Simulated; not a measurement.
# V5N5, a composed functional: a self-consistent calculation at fixed positions

Program: an electronic-structure code (development build), plane waves with its own PAW datasets. The cell is a slab in vacuum. It was generated, and needn't be a real material.

## Input

Lengths are in Å, energies in eV and positions fractional. Keys for the starting density, mixing and convergence are left out.

```yaml
crystal:
  lattice:
    - [3.012597, 0.0, 0.0]
    - [1.460702, -2.503916, 0.0]
    - [0.0, 0.0, 27.62047295]
  atoms:
    - { symbol: V, position: [0.662354, 0.517295, 0.30774274] }
    - { symbol: V, position: [0.944753, 0.914525, 0.39615446] }
    - { symbol: V, position: [0.25564, 0.200028, 0.47521702] }
    - { symbol: V, position: [0.62141, 0.590743, 0.56163838] }
    - { symbol: V, position: [0.948324, 0.840038, 0.64639745] }
    - { symbol: "N", position: [0.197722, 0.214744, 0.35254816] }
    - { symbol: "N", position: [0.631854, 0.49584, 0.43703092] }
    - { symbol: "N", position: [0.053537, 0.789937, 0.51696541] }
    - { symbol: "N", position: [0.236556, 0.257599, 0.60568502] }
    - { symbol: "N", position: [0.651597, 0.516455, 0.69225726] }
kpoints:
  mp_grid: { grid: [7, 7, 1], shift: [0.0, 0.5, 0.0] }
magnetization:
  spin_polarized: false
scf:
  occupations: { method: fermi_dirac }
  lower_state_search: "off"
hamiltonian:
  pseudopotentials: { kind: paw }
  xc: { exchange: r2scan, correlation: pbe }
efield:
  axis: 3
  dipole_correction: true
basis:
  ecutwfc: 500
```

## Result

- Free energy: -16514.3796 eV per cell, -1651.4380 eV per atom (its zero depends on the PAW datasets)
- Energy extrapolated to zero smearing: -16514.2687 eV per cell
- Valence electrons: 90
- k-points at the start of the run: 25
- Spin: not polarised

Electrons near each atom are the smooth valence density's integral over a sphere (radii in Å: V 1.40, N 1.02). The spheres may overlap, only waves up to 11 Å⁻¹ are summed, and the values aren't ionic charges.

| Atom | Electrons |
|---|---|
| V 1 | 12.34 |
| V 2 | 13.30 |
| V 3 | 13.43 |
| V 4 | 12.94 |
| V 5 | 12.92 |
| N 6 | 5.13 |
| N 7 | 5.26 |
| N 8 | 5.18 |
| N 9 | 5.17 |
| N 10 | 4.58 |

Long-wave Fourier components of the smooth valence density, as its integral over the cell times exp(-iG·r), in electrons:

| h k l | d, Å | Re | Im |
|---|---|---|---|
| 0 0 1 | 27.620 | -65.6 | -4.40 |
| 0 0 2 | 13.810 | 15.9 | 2.62 |
| 0 0 3 | 9.207 | 15.3 | 2.07 |
| 0 0 4 | 6.905 | -12.2 | -1.92 |
| 0 0 5 | 5.524 | -4.16 | -3.58 |
| 0 0 6 | 4.603 | 8.16 | 6.57 |
| 0 0 7 | 3.946 | 1.14 | -1.83 |
| 0 0 8 | 3.453 | -7.54 | -5.37 |
| 0 0 9 | 3.069 | 3.22 | 5.10 |
| 0 0 10 | 2.762 | 3.22 | 5.14 |
| 1 0 0 | 2.602 | 4.97 | 6.54 |
| 1 0 1 | 2.591 | -3.65 | 0.81 |
| 1 0 -1 | 2.591 | -5.09 | -2.58 |
| 1 1 0 | 2.561 | 3.73 | -6.74 |

This state isn't known to be the ground state.
